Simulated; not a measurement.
# TaCuN2, B3LYP: a self-consistent calculation at fixed positions

Program: an electronic-structure code (development build), plane waves with its own PAW datasets. The cell is strained, with displaced atoms. It was generated, and needn't be a real material.

## Input

Lengths are in Å, energies in eV and positions fractional. Keys for the starting density, mixing and convergence are left out.

```yaml
crystal:
  lattice:
    - [3.128373, 0.051473, 0.026191]
    - [-1.519609, 2.715142, -0.045042]
    - [0.018828, -1.895622, 6.058373]
  atoms:
    - { symbol: Ta, position: [0.521217, 0.007506, 0.496597] }
    - { symbol: Cu, position: [0.986127, 0.970057, 0.983924], spin: 1.0 }
    - { symbol: "N", position: [0.115885, 0.208886, 0.359904] }
    - { symbol: "N", position: [0.880599, 0.769382, 0.651535] }
kpoints:
  mp_grid: { grid: [4, 4, 2], shift: [0, 0, 0] }
magnetization:
  spin_polarized: true
scf:
  occupations: { method: fermi_dirac, width: 0.0502 }
hamiltonian:
  pseudopotentials: { kind: paw }
  xc: b3lyp
basis:
  ecutwfc: 420
```

## Result

The hybrid ran on the mesh above. Its free energy and density were then corrected to a 7×7×3 mesh, by adding the change that a BLYP run showed between the two meshes.

- Free energy: -17349.2391 eV per cell, -4337.3098 eV per atom (its zero depends on the PAW datasets)
- Valence electrons: 42
- k-points at the start of the run: 20
- Spin: collinear, with every site's spin moment under 0.01 μB

Electrons near each atom are the smooth valence density's integral over a sphere (radii in Å: Ta 1.40, Cu 1.40, N 1.02). The spheres may overlap, only waves up to 11 Å⁻¹ are summed, and the values aren't ionic charges.

| Atom | Electrons |
|---|---|
| Ta 1 | 12.00 |
| Cu 2 | 18.35 |
| N 3 | 5.25 |
| N 4 | 5.19 |

Long-wave Fourier components of the smooth valence density, as its integral over the cell times exp(-iG·r), in electrons:

| h k l | d, Å | Re | Im |
|---|---|---|---|
| 0 0 1 | 6.035 | 1.29 | 1.78 |
| 0 0 2 | 3.018 | 19.0 | 3.38 |
| 1 0 0 | 2.725 | 13.0 | 2.05 |
| 0 1 -1 | 2.718 | 12.5 | 2.07 |
| 1 -1 0 | 2.639 | 13.2 | -1.20 |
| 1 0 -1 | 2.633 | 19.6 | -1.00 |
| 0 1 0 | 2.605 | 19.9 | 2.36 |
| 1 -1 1 | 2.586 | 18.8 | -0.34 |
| 0 1 -2 | 2.368 | 12.1 | -1.39 |
| 1 0 1 | 2.357 | 11.9 | 2.01 |
| 1 -1 -1 | 2.279 | 11.7 | -2.90 |
| 1 0 -2 | 2.189 | 3.91 | -1.05 |
| 1 -1 2 | 2.180 | 4.25 | 1.93 |
| 0 1 1 | 2.160 | 3.20 | 3.43 |

This state isn't known to be the ground state.
